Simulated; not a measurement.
# SbMn2Na3O6, r2SCAN: a self-consistent calculation at fixed positions

Program: an electronic-structure code (development build), plane waves with its own PAW datasets. The cell is strained, with displaced atoms. It was generated, and needn't be a real material.

## Input

Lengths are in Å, energies in eV and positions fractional. Keys for the starting density, mixing and convergence are left out.

```yaml
crystal:
  lattice:
    - [2.719855, 4.692512, -0.00557]
    - [2.72695, -4.696619, 0.003941]
    - [1.844934, 0.004026, -5.355577]
  atoms:
    - { symbol: Sb, position: [0.020518, 0.033122, 0.983202] }
    - { symbol: Mn, position: [0.674995, 0.344805, 0.985278] }
    - { symbol: Mn, position: [0.364807, 0.684097, 0.999876] }
    - { symbol: Na, position: [0.495413, 0.492959, 0.497272] }
    - { symbol: Na, position: [0.804063, 0.153024, 0.505325] }
    - { symbol: Na, position: [0.1502, 0.822948, 0.487191] }
    - { symbol: O, position: [0.634086, 0.9149, 0.221672] }
    - { symbol: O, position: [0.078132, 0.365996, 0.765191] }
    - { symbol: O, position: [0.375986, 0.055867, 0.77405] }
    - { symbol: O, position: [0.929666, 0.635864, 0.222399] }
    - { symbol: O, position: [0.757721, 0.746091, 0.794313] }
    - { symbol: O, position: [0.242177, 0.248757, 0.185784] }
kpoints:
  mp_grid: { grid: [4, 4, 4], shift: [0.0, 0.0, 0.0] }
magnetization:
  spin_polarized: false
scf:
  occupations: { method: tetrahedron }
  lower_state_search: "off"
hamiltonian:
  pseudopotentials: { kind: paw }
  xc: r2scan
basis:
  ecutwfc: 500
```

## Result

- Free energy: -22184.3529 eV per cell, -1848.6961 eV per atom (its zero depends on the PAW datasets)
- Valence electrons: 108
- k-points at the start of the run: 36
- Spin: not polarised

Electrons near each atom are the smooth valence density's integral over a sphere (radii in Å: Sb 1.40, Mn 1.40, Na 1.40, O 0.95). The spheres may overlap, only waves up to 11 Å⁻¹ are summed, and the values aren't ionic charges.

| Atom | Electrons |
|---|---|
| Sb 1 | 14.03 |
| Mn 2 | 14.29 |
| Mn 3 | 14.37 |
| Na 4 | 8.59 |
| Na 5 | 8.51 |
| Na 6 | 8.54 |
| O 7 | 5.72 |
| O 8 | 5.79 |
| O 9 | 5.72 |
| O 10 | 5.67 |
| O 11 | 5.72 |
| O 12 | 5.78 |

Long-wave Fourier components of the smooth valence density, as its integral over the cell times exp(-iG·r), in electrons:

| h k l | d, Å | Re | Im |
|---|---|---|---|
| 0 0 1 | 5.355 | 21.3 | 2.24 |
| 1 -1 0 | 4.695 | 4.33 | 0.87 |
| 0 1 0 | 4.519 | 1.56 | 0.01 |
| 1 0 0 | 4.511 | -0.60 | 1.16 |
| 0 1 1 | 4.073 | 3.57 | -0.75 |
| 1 0 1 | 4.073 | -1.24 | -0.72 |
| 1 -1 1 | 3.534 | 2.63 | 1.32 |
| 1 -1 -1 | 3.527 | 1.92 | 1.77 |
| 0 1 -1 | 3.051 | -4.79 | -1.70 |
| 1 0 -1 | 3.046 | -2.81 | -0.77 |
| 1 1 1 | 2.688 | 8.64 | -8.81 |
| 0 0 2 | 2.678 | 23.4 | 2.60 |
| 1 -2 0 | 2.677 | 3.70 | 3.66 |
| 2 -1 0 | 2.672 | 6.81 | -5.66 |

This state isn't known to be the ground state.
